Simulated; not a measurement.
# Br2K6, a composed functional: a self-consistent calculation at fixed positions

Program: an electronic-structure code (development build), plane waves with its own PAW datasets. The cell is a known structure type with other elements put in, then strained and with its atoms displaced. It was generated, and needn't be a real material.

## Input

Lengths are in Å, energies in eV and positions fractional. Keys for the starting density, mixing and convergence are left out.

```yaml
crystal:
  lattice:
    - [7.280722, 0.015256, -0.269425]
    - [-3.627149, 6.314256, 0.020585]
    - [-3.86872, 1.985816, 6.02935]
  atoms:
    - { symbol: Br, position: [0.993544, 0.009967, 0.976064] }
    - { symbol: Br, position: [0.489446, 0.504816, 0.466413] }
    - { symbol: K, position: [0.178081, 0.66441, 0.261488] }
    - { symbol: K, position: [0.347486, 0.231796, 0.248305] }
    - { symbol: K, position: [0.753196, 0.860171, 0.247559] }
    - { symbol: K, position: [0.850487, 0.370523, 0.738156] }
    - { symbol: K, position: [0.632039, 0.744878, 0.74385] }
    - { symbol: K, position: [0.241266, 0.150871, 0.747709] }
kpoints:
  mp_grid: { grid: [3, 3, 3], shift: [0.5, 0.5, 0.0] }
magnetization:
  spin_polarized: false
scf:
  occupations: { method: fermi_dirac }
  lower_state_search: "off"
hamiltonian:
  pseudopotentials: { kind: paw }
  xc:
    exchange: { pbe: { weight: 1.0, kappa: 0.75, mu: 0.2739 } }
    correlation: pbesol
basis:
  ecutwfc: 420
```

## Result

- Free energy: -14951.8652 eV per cell, -1868.9832 eV per atom (its zero depends on the PAW datasets)
- Energy extrapolated to zero smearing: -14951.8226 eV per cell
- Valence electrons: 68
- k-points at the start of the run: 14
- Spin: not polarised

Electrons near each atom are the smooth valence density's integral over a sphere (radii in Å: Br 1.40, K 1.40). The spheres may overlap, only waves up to 11 Å⁻¹ are summed, and the values aren't ionic charges.

| Atom | Electrons |
|---|---|
| Br 1 | 6.42 |
| Br 2 | 6.46 |
| K 3 | 8.08 |
| K 4 | 8.03 |
| K 5 | 7.94 |
| K 6 | 8.01 |
| K 7 | 7.98 |
| K 8 | 7.95 |

Long-wave Fourier components of the smooth valence density, as its integral over the cell times exp(-iG·r), in electrons:

| h k l | d, Å | Re | Im |
|---|---|---|---|
| 0 1 0 | 6.024 | 0.75 | 0.53 |
| 1 -1 -1 | 6.022 | 0.55 | -0.29 |
| 0 0 1 | 5.917 | -1.23 | -0.35 |
| 1 0 0 | 5.788 | -1.08 | -1.42 |
| 1 0 -1 | 5.357 | 19.0 | -2.00 |
| 0 1 1 | 5.060 | 18.8 | -1.48 |
| 1 -1 0 | 5.022 | 17.9 | 1.23 |
| 1 -1 -2 | 3.710 | 1.04 | -1.58 |
| 0 1 -1 | 3.696 | 1.63 | 0.17 |
| 1 1 0 | 3.647 | -5.88 | -1.96 |
| 1 -2 -1 | 3.641 | -6.07 | -0.27 |
| 2 -1 -1 | 3.632 | -9.56 | 0.03 |
| 1 0 1 | 3.493 | -0.04 | 2.25 |
| 1 0 -2 | 3.212 | -0.62 | 1.04 |

This state isn't known to be the ground state.
